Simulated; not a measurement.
# Au4Br3, r2SCAN: a self-consistent calculation at fixed positions

Program: an electronic-structure code (development build), plane waves with its own PAW datasets. The cell is a crystal's, with a point defect. It was generated, and needn't be a real material.

## Input

Lengths are in Å, energies in eV and positions fractional. Keys for the starting density, mixing and convergence are left out.

```yaml
crystal:
  lattice:
    - [-3.498084, 3.499956, 4.723196]
    - [3.592446, -3.462891, 4.766175]
    - [3.541067, 3.505873, -4.695393]
  atoms:
    - { symbol: Au, position: [0.975397, 0.003471, 0.992045] }
    - { symbol: Au, position: [0.998189, 0.497726, 0.023314] }
    - { symbol: Au, position: [0.452519, 0.96648, 0.39745] }
    - { symbol: Au, position: [0.940993, 0.023524, 0.47601] }
    - { symbol: Br, position: [0.385936, 0.188165, 0.239431] }
    - { symbol: Br, position: [0.19003, 0.415868, 0.765561] }
    - { symbol: Br, position: [0.803999, 0.628962, 0.313967] }
kpoints:
  mp_grid: { grid: [3, 3, 4], shift: [0.5, 0.5, 0.5] }
magnetization:
  spin_polarized: false
scf:
  occupations: { method: fermi_dirac }
  lower_state_search: "off"
hamiltonian:
  pseudopotentials: { kind: paw }
  xc: r2scan
total_charge: -1
basis:
  ecutwfc: 500
```

## Result

- Free energy: -61023.1712 eV per cell, -8717.5959 eV per atom (its zero depends on the PAW datasets)
- Energy extrapolated to zero smearing: -61023.1518 eV per cell
- Valence electrons: 98
- k-points at the start of the run: 18
- Spin: not polarised

Electrons near each atom are the smooth valence density's integral over a sphere (radii in Å: Au 1.40, Br 1.40). The spheres may overlap, only waves up to 11 Å⁻¹ are summed, and the values aren't ionic charges.

| Atom | Electrons |
|---|---|
| Au 1 | 17.82 |
| Au 2 | 17.69 |
| Au 3 | 17.94 |
| Au 4 | 17.97 |
| Br 5 | 6.54 |
| Br 6 | 6.23 |
| Br 7 | 6.18 |

Long-wave Fourier components of the smooth valence density, as its integral over the cell times exp(-iG·r), in electrons:

| h k l | d, Å | Re | Im |
|---|---|---|---|
| 0 1 0 | 5.756 | 26.1 | -3.39 |
| 1 0 0 | 5.656 | 31.9 | 0.41 |
| 1 0 -1 | 5.647 | 25.1 | -11.9 |
| 0 1 -1 | 5.615 | -30.4 | 8.93 |
| 0 0 1 | 5.028 | 2.04 | -18.0 |
| 1 -1 0 | 4.968 | 2.42 | 5.01 |
| 1 1 -1 | 4.744 | 3.89 | -7.90 |
| 1 -1 -1 | 3.566 | 8.55 | -8.49 |
| 1 -1 1 | 3.503 | -11.0 | 4.83 |
| 1 1 0 | 3.485 | -8.02 | 0.35 |
| 0 2 -1 | 3.445 | 10.2 | 6.72 |
| 1 1 -2 | 3.417 | 11.5 | 4.23 |
| 2 0 -1 | 3.417 | -5.35 | -1.38 |
| 0 1 1 | 3.046 | -18.2 | -10.0 |

This state isn't known to be the ground state.
